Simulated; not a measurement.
# SeHgCsCl6, PBE: a self-consistent calculation at fixed positions

Program: an electronic-structure code (development build), plane waves with its own PAW datasets. The cell is a crystal's, with a point defect. It was generated, and needn't be a real material.

## Input

Lengths are in Å, energies in eV and positions fractional. Keys for the starting density, mixing and convergence are left out.

```yaml
crystal:
  lattice:
    - [-0.027989, 5.24023, 4.893382]
    - [5.100056, 0.113336, 4.752056]
    - [5.166515, 5.165364, 0.046877]
  atoms:
    - { symbol: Se, position: [0.997989, 0.987305, 0.000191] }
    - { symbol: Hg, position: [0.240404, 0.251029, 0.264369] }
    - { symbol: Cs, position: [0.738318, 0.747576, 0.748033] }
    - { symbol: Cl, position: [0.749218, 0.241808, 0.230512] }
    - { symbol: Cl, position: [0.217887, 0.753062, 0.238968] }
    - { symbol: Cl, position: [0.244642, 0.760507, 0.759463] }
    - { symbol: Cl, position: [0.750978, 0.245951, 0.748895] }
    - { symbol: Cl, position: [0.234369, 0.224285, 0.772493] }
    - { symbol: Cl, position: [0.750723, 0.757646, 0.238598] }
kpoints:
  mp_grid: { grid: [3, 3, 3], shift: [0.0, 0.5, 0.0] }
magnetization:
  spin_polarized: false
scf:
  occupations: { method: gaussian, width: 0.1917 }
hamiltonian:
  pseudopotentials: { kind: paw }
  xc: pbe
basis:
  ecutwfc: 420
```

## Result

- Free energy: -31435.9201 eV per cell, -3492.8800 eV per atom (its zero depends on the PAW datasets)
- Energy extrapolated to zero smearing: -31435.8905 eV per cell
- Valence electrons: 87
- k-points at the start of the run: 14
- Spin: not polarised

Electrons near each atom are the smooth valence density's integral over a sphere (radii in Å: Se 1.40, Hg 1.40, Cs 1.40, Cl 1.28). The spheres may overlap, only waves up to 11 Å⁻¹ are summed, and the values aren't ionic charges.

| Atom | Electrons |
|---|---|
| Se 1 | 14.93 |
| Hg 2 | 18.27 |
| Cs 3 | 6.70 |
| Cl 4 | 6.14 |
| Cl 5 | 6.16 |
| Cl 6 | 6.14 |
| Cl 7 | 6.12 |
| Cl 8 | 6.22 |
| Cl 9 | 6.21 |

Long-wave Fourier components of the smooth valence density, as its integral over the cell times exp(-iG·r), in electrons:

| h k l | d, Å | Re | Im |
|---|---|---|---|
| 1 0 0 | 5.898 | 16.5 | -10.4 |
| 1 1 1 | 5.849 | 18.6 | 12.5 |
| 0 0 1 | 5.775 | 14.9 | -10.8 |
| 0 1 0 | 5.673 | 15.7 | -9.76 |
| 0 1 1 | 5.146 | 2.06 | 2.94 |
| 1 0 1 | 5.143 | 2.08 | -0.66 |
| 1 1 0 | 4.796 | 1.97 | -0.06 |
| 1 1 2 | 3.653 | 21.7 | -2.16 |
| 1 -1 0 | 3.623 | 21.4 | -0.73 |
| 2 1 1 | 3.576 | 21.5 | -0.18 |
| 1 0 -1 | 3.543 | 21.0 | 2.43 |
| 1 2 1 | 3.475 | 20.8 | 1.64 |
| 0 1 -1 | 3.443 | 20.9 | 1.33 |
| 2 1 2 | 3.116 | 9.10 | -8.94 |

This state isn't known to be the ground state.
